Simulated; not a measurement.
# Zn2, r2SCAN: a self-consistent calculation at fixed positions

Program: an electronic-structure code (development build), plane waves with its own PAW datasets. The cell is a known structure type with other elements put in, at an estimated volume. It was generated, and needn't be a real material.

## Input

Lengths are in Å, energies in eV and positions fractional. Keys for the starting density, mixing and convergence are left out.

```yaml
crystal:
  lattice:
    - [1.261705, 2.185336, 0.0]
    - [-1.261705, 2.185336, 0.0]
    - [0.0, 0.0, 4.758838]
  atoms:
    - { symbol: Zn, position: [0.33333, 0.33334, 0.25] }
    - { symbol: Zn, position: [0.66666, 0.66667, 0.75] }
kpoints:
  mp_grid: { grid: [8, 8, 4], shift: [0.0, 0.0, 0.5] }
magnetization:
  spin_polarized: false
scf:
  occupations: { method: fermi_dirac }
  lower_state_search: "off"
hamiltonian:
  pseudopotentials: { kind: paw }
  xc: r2scan
basis:
  ecutwfc: 500
```

## Result

- Free energy: -6651.2096 eV per cell, -3325.6048 eV per atom (its zero depends on the PAW datasets)
- Energy extrapolated to zero smearing: -6651.1975 eV per cell
- Valence electrons: 24
- k-points at the start of the run: 20
- Spin: not polarised

Electrons near each atom are the smooth valence density's integral over a sphere (radii in Å: Zn 1.40). The spheres may overlap, only waves up to 11 Å⁻¹ are summed, and the values aren't ionic charges.

| Atom | Electrons |
|---|---|
| Zn 1 | 11.60 |
| Zn 2 | 11.60 |

Long-wave Fourier components of the smooth valence density, as its integral over the cell times exp(-iG·r), in electrons:

| h k l | d, Å | Re | Im |
|---|---|---|---|
| 0 0 2 | 2.379 | -14.6 | 0.00 |
| 0 1 0 | 2.185 | -6.81 | 0.00 |
| 1 0 0 | 2.185 | -6.81 | 0.00 |
| 1 1 0 | 2.185 | -6.81 | 0.00 |
| 0 1 1 | 1.986 | -10.9 | 0.00 |
| 0 1 -1 | 1.986 | 10.9 | 0.00 |
| 1 0 1 | 1.986 | -10.9 | 0.00 |
| 1 0 -1 | 1.986 | 10.9 | 0.00 |
| 1 1 1 | 1.986 | 10.9 | 0.00 |
| 1 1 -1 | 1.986 | -10.9 | 0.00 |
| 0 1 2 | 1.609 | 5.23 | 0.00 |
| 0 1 -2 | 1.609 | 5.23 | 0.00 |
| 1 0 2 | 1.609 | 5.23 | 0.00 |
| 1 0 -2 | 1.609 | 5.23 | 0.00 |

This state isn't known to be the ground state.
